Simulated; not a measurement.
# Rh4Tm4Ge4, r2SCAN: a self-consistent calculation at fixed positions

Program: an electronic-structure code (development build), plane waves with its own PAW datasets. The cell is a known structure type with other elements put in, at an estimated volume. It was generated, and needn't be a real material.

## Input

Lengths are in Å, energies in eV and positions fractional. Keys for the starting density, mixing and convergence are left out.

```yaml
crystal:
  lattice:
    - [7.09908, 0.0, 0.0]
    - [0.0, 4.268622, 0.0]
    - [0.0, 0.0, 6.804758]
  atoms:
    - { symbol: Rh, position: [0.63935, 0.25, 0.42977] }
    - { symbol: Rh, position: [0.86065, 0.75, 0.92977] }
    - { symbol: Rh, position: [0.13935, 0.25, 0.07023] }
    - { symbol: Rh, position: [0.36065, 0.75, 0.57023] }
    - { symbol: Tm, position: [0.98464, 0.25, 0.6748] }
    - { symbol: Tm, position: [0.51536, 0.75, 0.1748] }
    - { symbol: Tm, position: [0.48464, 0.25, 0.8252] }
    - { symbol: Tm, position: [0.01536, 0.75, 0.3252] }
    - { symbol: Ge, position: [0.30369, 0.25, 0.39051] }
    - { symbol: Ge, position: [0.19631, 0.75, 0.89051] }
    - { symbol: Ge, position: [0.80369, 0.25, 0.10949] }
    - { symbol: Ge, position: [0.69631, 0.75, 0.60949] }
kpoints:
  mp_grid: { grid: [3, 4, 3], shift: [0.5, 0.0, 0.0] }
magnetization:
  spin_polarized: false
scf:
  occupations: { method: fermi_dirac, width: 0.0877 }
  lower_state_search: standard
hamiltonian:
  pseudopotentials: { kind: paw }
  xc: r2scan
basis:
  ecutwfc: 500
```

## Result

- Free energy: -94571.0645 eV per cell, -7880.9220 eV per atom (its zero depends on the PAW datasets)
- Energy extrapolated to zero smearing: -94570.5285 eV per cell
- Valence electrons: 216
- k-points at the start of the run: 12
- Spin: not polarised

Electrons near each atom are the smooth valence density's integral over a sphere (radii in Å: Rh 1.40, Tm 1.40, Ge 1.40). The spheres may overlap, only waves up to 11 Å⁻¹ are summed, and the values aren't ionic charges.

| Atom | Electrons |
|---|---|
| Rh 1 | 16.60 |
| Rh 2 | 16.60 |
| Rh 3 | 16.60 |
| Rh 4 | 16.60 |
| Tm 5 | 21.03 |
| Tm 6 | 21.03 |
| Tm 7 | 21.03 |
| Tm 8 | 21.03 |
| Ge 9 | 13.43 |
| Ge 10 | 13.43 |
| Ge 11 | 13.43 |
| Ge 12 | 13.43 |

Long-wave Fourier components of the smooth valence density, as its integral over the cell times exp(-iG·r), in electrons:

| h k l | d, Å | Re | Im |
|---|---|---|---|
| 1 0 1 | 4.912 | 9.89 | 0.00 |
| 1 0 -1 | 4.912 | 9.89 | 0.00 |
| 0 1 1 | 3.616 | 13.7 | 0.00 |
| 0 1 -1 | 3.616 | -13.7 | 0.00 |
| 2 0 0 | 3.550 | 25.6 | 0.00 |
| 0 0 2 | 3.402 | -1.59 | 0.00 |
| 1 1 1 | 3.222 | -5.13 | 0.00 |
| 1 1 -1 | 3.222 | -5.13 | 0.00 |
| 1 -1 1 | 3.222 | 5.13 | 0.00 |
| 1 -1 -1 | 3.222 | 5.13 | 0.00 |
| 2 0 1 | 3.147 | -14.1 | 0.00 |
| 2 0 -1 | 3.147 | 14.1 | 0.00 |
| 1 0 2 | 3.068 | 15.4 | 0.00 |
| 1 0 -2 | 3.068 | -15.4 | 0.00 |

This state isn't known to be the ground state.
